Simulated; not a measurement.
# Be4O4, PBE: a self-consistent calculation at fixed positions

Program: an electronic-structure code (development build), plane waves with its own PAW datasets. The cell is a known structure type with other elements put in, at an estimated volume. It was generated, and needn't be a real material.

## Input

Lengths are in Å, energies in eV and positions fractional. Keys for the starting density, mixing and convergence are left out.

```yaml
crystal:
  lattice:
    - [4.799155, 0.0, 0.0]
    - [0.0, 2.852266, 0.0]
    - [-1.355097, 0.0, 4.297811]
  atoms:
    - { symbol: Be, position: [0.0, 0.0, 0.0] }
    - { symbol: Be, position: [0.0, 0.5, 0.5] }
    - { symbol: Be, position: [0.5, 0.0, 0.5] }
    - { symbol: Be, position: [0.5, 0.5, 0.0] }
    - { symbol: O, position: [0.295, 0.35, 0.23] }
    - { symbol: O, position: [0.705, 0.85, 0.27] }
    - { symbol: O, position: [0.705, 0.65, 0.77] }
    - { symbol: O, position: [0.295, 0.15, 0.73] }
kpoints:
  mp_grid: { grid: [4, 6, 4], shift: [0.5, 0.0, 0.5] }
magnetization:
  spin_polarized: false
scf:
  occupations: { method: fermi_dirac, width: 0.0274 }
  lower_state_search: "off"
hamiltonian:
  pseudopotentials: { kind: paw }
  xc: pbe
basis:
  ecutwfc: 420
```

## Result

- Free energy: -2645.1327 eV per cell, -330.6416 eV per atom (its zero depends on the PAW datasets)
- Energy extrapolated to zero smearing: -2645.1327 eV per cell
- Valence electrons: 32
- k-points at the start of the run: 32
- Spin: not polarised

Electrons near each atom are the smooth valence density's integral over a sphere (radii in Å: Be 1.31, O 0.95). The spheres may overlap, only waves up to 11 Å⁻¹ are summed, and the values aren't ionic charges.

| Atom | Electrons |
|---|---|
| Be 1 | 2.21 |
| Be 2 | 2.21 |
| Be 3 | 4.19 |
| Be 4 | 4.19 |
| O 5 | 5.82 |
| O 6 | 5.82 |
| O 7 | 5.82 |
| O 8 | 5.82 |

Long-wave Fourier components of the smooth valence density, as the integral over the cell of the density times exp(-iG·r), in electrons:

| h k l | d, Å | Re | Im |
|---|---|---|---|
| 1 0 0 | 4.577 | -6.14 | 0.00 |
| 1 1 0 | 2.421 | -12.1 | 0.00 |
| 1 -1 0 | 2.421 | 12.1 | 0.00 |
| 0 1 1 | 2.377 | -1.25 | 0.00 |
| 0 1 -1 | 2.377 | -1.25 | 0.00 |
| 2 0 0 | 2.288 | -11.7 | 0.00 |
| 1 1 -1 | 2.269 | -7.03 | 0.00 |
| 1 -1 -1 | 2.269 | -7.03 | 0.00 |
| 1 0 -2 | 2.219 | 7.05 | 0.00 |
| 0 0 2 | 2.149 | -12.6 | 0.00 |
| 1 1 1 | 1.979 | 7.19 | 0.00 |
| 1 -1 1 | 1.979 | 7.19 | 0.00 |
| 2 0 -2 | 1.873 | 7.64 | 0.00 |
| 2 1 -1 | 1.805 | 3.84 | 0.00 |

This state isn't known to be the ground state.
